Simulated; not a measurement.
# Ni3CsGa2, a composed functional: a self-consistent calculation at fixed positions

Program: an electronic-structure code (development build), plane waves with its own PAW datasets. The cell is a known structure type with other elements put in, at an estimated volume. It was generated, and needn't be a real material.

## Input

Lengths are in Å, energies in eV and positions fractional. Keys for the starting density, mixing and convergence are left out.

```yaml
crystal:
  lattice:
    - [4.72384, 8.181929, 0.0]
    - [-4.72384, 8.181929, 0.0]
    - [0.0, 0.0, 4.355602]
  atoms:
    - { symbol: Ni, position: [0.5, 0.5, 0.5] }
    - { symbol: Ni, position: [0.5, 0.0, 0.5] }
    - { symbol: Ni, position: [0.0, 0.5, 0.5] }
    - { symbol: Cs, position: [0.0, 0.0, 0.0] }
    - { symbol: Ga, position: [0.3333, 0.3334, 0.0] }
    - { symbol: Ga, position: [0.6666, 0.6667, 0.0] }
kpoints:
  mp_grid: { grid: [3, 3, 4], shift: [0.0, 0.0, 0.0] }
magnetization:
  spin_polarized: false
scf:
  occupations: { method: fermi_dirac, width: 0.0491 }
  lower_state_search: "off"
hamiltonian:
  pseudopotentials: { kind: paw }
  xc:
    exchange: { pbe: { weight: 1.0, kappa: 0.507, mu: 0.1253 } }
    correlation: lda
basis:
  ecutwfc: 420
```

## Result

- Free energy: -30655.2370 eV per cell, -5109.2062 eV per atom (its zero depends on the PAW datasets)
- Energy extrapolated to zero smearing: -30655.0915 eV per cell
- Valence electrons: 89
- k-points at the start of the run: 12
- Spin: not polarised

Electrons near each atom are the smooth valence density's integral over a sphere (radii in Å: Ni 1.38, Cs 1.40, Ga 1.40). The spheres may overlap, only waves up to 11 Å⁻¹ are summed, and the values aren't ionic charges.

| Atom | Electrons |
|---|---|
| Ni 1 | 16.90 |
| Ni 2 | 16.90 |
| Ni 3 | 16.90 |
| Cs 4 | 6.64 |
| Ga 5 | 11.46 |
| Ga 6 | 11.46 |

Long-wave Fourier components of the smooth valence density, as its integral over the cell times exp(-iG·r), in electrons:

| h k l | d, Å | Re | Im |
|---|---|---|---|
| 0 1 0 | 8.182 | -22.2 | 0.00 |
| 1 0 0 | 8.182 | -22.2 | 0.00 |
| 1 1 0 | 8.182 | -22.2 | 0.00 |
| 1 -1 0 | 4.724 | 11.2 | 0.01 |
| 1 2 0 | 4.724 | 11.2 | -0.01 |
| 2 1 0 | 4.724 | 11.2 | 0.01 |
| 0 0 1 | 4.356 | -20.6 | 0.00 |
| 0 2 0 | 4.091 | 40.3 | 0.01 |
| 2 0 0 | 4.091 | 40.3 | -0.01 |
| 2 2 0 | 4.091 | 40.3 | 0.00 |
| 0 1 1 | 3.845 | 9.37 | 0.00 |
| 0 1 -1 | 3.845 | 9.37 | 0.00 |
| 1 0 1 | 3.845 | 9.37 | 0.00 |
| 1 0 -1 | 3.845 | 9.37 | 0.00 |

This state isn't known to be the ground state.
